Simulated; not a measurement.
# S8Lu3Cd2, a composed functional: a self-consistent calculation at fixed positions

Program: an electronic-structure code (development build), plane waves with its own PAW datasets. The cell is a crystal's, with a point defect. It was generated, and needn't be a real material.

## Input

Lengths are in Å, energies in eV and positions fractional. Keys for the starting density, mixing and convergence are left out.

```yaml
crystal:
  lattice:
    - [0.018441, 5.354492, 5.460997]
    - [5.387273, -0.012197, 5.491635]
    - [5.385299, 5.383155, -0.010223]
  atoms:
    - { symbol: S, position: [0.383015, 0.369538, 0.386576] }
    - { symbol: S, position: [0.401505, 0.87291, 0.857231] }
    - { symbol: S, position: [0.370895, 0.384713, 0.86808] }
    - { symbol: S, position: [0.878327, 0.389869, 0.855256] }
    - { symbol: S, position: [0.871876, 0.388338, 0.362505] }
    - { symbol: S, position: [0.876397, 0.851987, 0.894828] }
    - { symbol: S, position: [0.375071, 0.884041, 0.369765] }
    - { symbol: S, position: [0.865109, 0.897961, 0.387731] }
    - { symbol: Lu, position: [0.130264, 0.618583, 0.631357] }
    - { symbol: Lu, position: [0.632096, 0.622886, 0.138796] }
    - { symbol: Lu, position: [0.624133, 0.115691, 0.622438] }
    - { symbol: Cd, position: [0.018651, 0.996674, 0.995012] }
    - { symbol: Cd, position: [0.255409, 0.235874, 0.250686] }
kpoints:
  mp_grid: { grid: [3, 3, 3], shift: [0.0, 0.5, 0.5] }
magnetization:
  spin_polarized: false
scf:
  occupations: { method: gaussian, width: 0.0243 }
  lower_state_search: "off"
hamiltonian:
  pseudopotentials: { kind: paw }
  xc: { exchange: r2scan, correlation: pbesol }
basis:
  ecutwfc: 500
```

## Result

- Free energy: -68105.1438 eV per cell, -5238.8572 eV per atom (its zero depends on the PAW datasets)
- Energy extrapolated to zero smearing: -68105.1412 eV per cell
- Valence electrons: 163
- k-points at the start of the run: 14
- Spin: not polarised

Electrons near each atom are the smooth valence density's integral over a sphere (radii in Å: S 1.32, Lu 1.40, Cd 1.40). The spheres may overlap, only waves up to 11 Å⁻¹ are summed, and the values aren't ionic charges.

| Atom | Electrons |
|---|---|
| S 1 | 5.51 |
| S 2 | 5.37 |
| S 3 | 5.35 |
| S 4 | 5.28 |
| S 5 | 5.37 |
| S 6 | 5.50 |
| S 7 | 5.45 |
| S 8 | 5.39 |
| Lu 9 | 22.86 |
| Lu 10 | 22.89 |
| Lu 11 | 22.94 |
| Cd 12 | 18.86 |
| Cd 13 | 19.05 |

Long-wave Fourier components of the smooth valence density, as its integral over the cell times exp(-iG·r), in electrons:

| h k l | d, Å | Re | Im |
|---|---|---|---|
| 0 1 0 | 6.264 | 3.11 | -1.03 |
| 0 0 1 | 6.262 | 0.21 | -1.80 |
| 1 1 1 | 6.246 | -32.5 | -30.3 |
| 1 0 0 | 6.218 | 0.62 | -3.13 |
| 1 1 0 | 5.481 | -4.19 | 19.1 |
| 0 1 1 | 5.377 | -1.57 | 21.0 |
| 1 0 1 | 5.375 | 5.88 | 20.4 |
| 0 1 -1 | 3.852 | 11.2 | 2.28 |
| 1 2 1 | 3.846 | 49.7 | -4.57 |
| 1 0 -1 | 3.831 | 11.3 | -3.27 |
| 2 1 1 | 3.823 | 49.3 | -1.95 |
| 1 1 2 | 3.807 | 50.0 | 7.44 |
| 1 -1 0 | 3.796 | 11.0 | -2.66 |
| 1 2 0 | 3.303 | 24.3 | 26.2 |

This state isn't known to be the ground state.
